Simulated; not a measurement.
# Ta2O5, r2SCAN: a self-consistent calculation at fixed positions

Program: an electronic-structure code (development build), plane waves with its own PAW datasets. The cell is strained, with displaced atoms. It was generated, and needn't be a real material.

## Input

Lengths are in Å, energies in eV and positions fractional. Keys for the starting density, mixing and convergence are left out.

```yaml
crystal:
  lattice:
    - [2.65887176, 2.38837281, 0.00265455]
    - [2.65510096, -2.38417984, 0.03213294]
    - [1.82226, 0.03634961, -5.69381704]
  atoms:
    - { symbol: Ta, position: [0.20713745, 0.21199396, 0.73804133] }
    - { symbol: Ta, position: [0.78756731, 0.78142695, 0.26683571] }
    - { symbol: O, position: [0.36344889, 0.01720184, 0.07396153] }
    - { symbol: O, position: [0.98490758, 0.63616396, 0.92308366] }
    - { symbol: O, position: [0.76693059, 0.40696144, 0.6783637] }
    - { symbol: O, position: [0.56731416, 0.23050569, 0.31822297] }
    - { symbol: O, position: [0.20673216, 0.79744691, 0.50090718] }
kpoints:
  mp_grid: { grid: [5, 5, 3], shift: [0.5, 0.0, 0.5] }
magnetization:
  spin_polarized: false
scf:
  occupations: { method: fermi_dirac, width: 0.0162 }
  lower_state_search: "off"
hamiltonian:
  pseudopotentials: { kind: paw }
  xc: r2scan
basis:
  ecutwfc: 500
```

## Result

- Free energy: -22733.4795 eV per cell, -3247.6399 eV per atom (its zero depends on the PAW datasets)
- Energy extrapolated to zero smearing: -22733.4795 eV per cell
- Valence electrons: 56
- k-points at the start of the run: 38
- Spin: not polarised

Electrons near each atom are the smooth valence density's integral over a sphere (radii in Å: Ta 1.40, O 0.95). The spheres may overlap, only waves up to 11 Å⁻¹ are summed, and the values aren't ionic charges.

| Atom | Electrons |
|---|---|
| Ta 1 | 11.73 |
| Ta 2 | 11.56 |
| O 3 | 5.75 |
| O 4 | 5.77 |
| O 5 | 5.96 |
| O 6 | 5.92 |
| O 7 | 5.78 |

Long-wave Fourier components of the smooth valence density, as its integral over the cell times exp(-iG·r), in electrons:

| h k l | d, Å | Re | Im |
|---|---|---|---|
| 0 0 1 | 5.705 | -2.14 | 0.11 |
| 0 1 0 | 3.479 | 2.79 | 0.38 |
| 1 0 0 | 3.472 | 2.72 | -1.05 |
| 1 0 1 | 3.294 | 10.6 | 6.92 |
| 0 1 1 | 3.269 | 10.9 | -6.29 |
| 0 0 2 | 2.853 | -7.90 | 0.29 |
| 0 1 -1 | 2.741 | -6.66 | 7.70 |
| 1 0 -1 | 2.719 | -5.99 | -8.58 |
| 1 1 1 | 2.627 | -0.81 | 0.76 |
| 1 1 0 | 2.536 | -7.91 | -0.16 |
| 1 0 2 | 2.479 | -1.43 | -6.74 |
| 0 1 2 | 2.454 | -1.76 | 6.91 |
| 1 -1 0 | 2.386 | -2.40 | -14.4 |
| 1 1 2 | 2.260 | -3.30 | -0.93 |

This state isn't known to be the ground state.
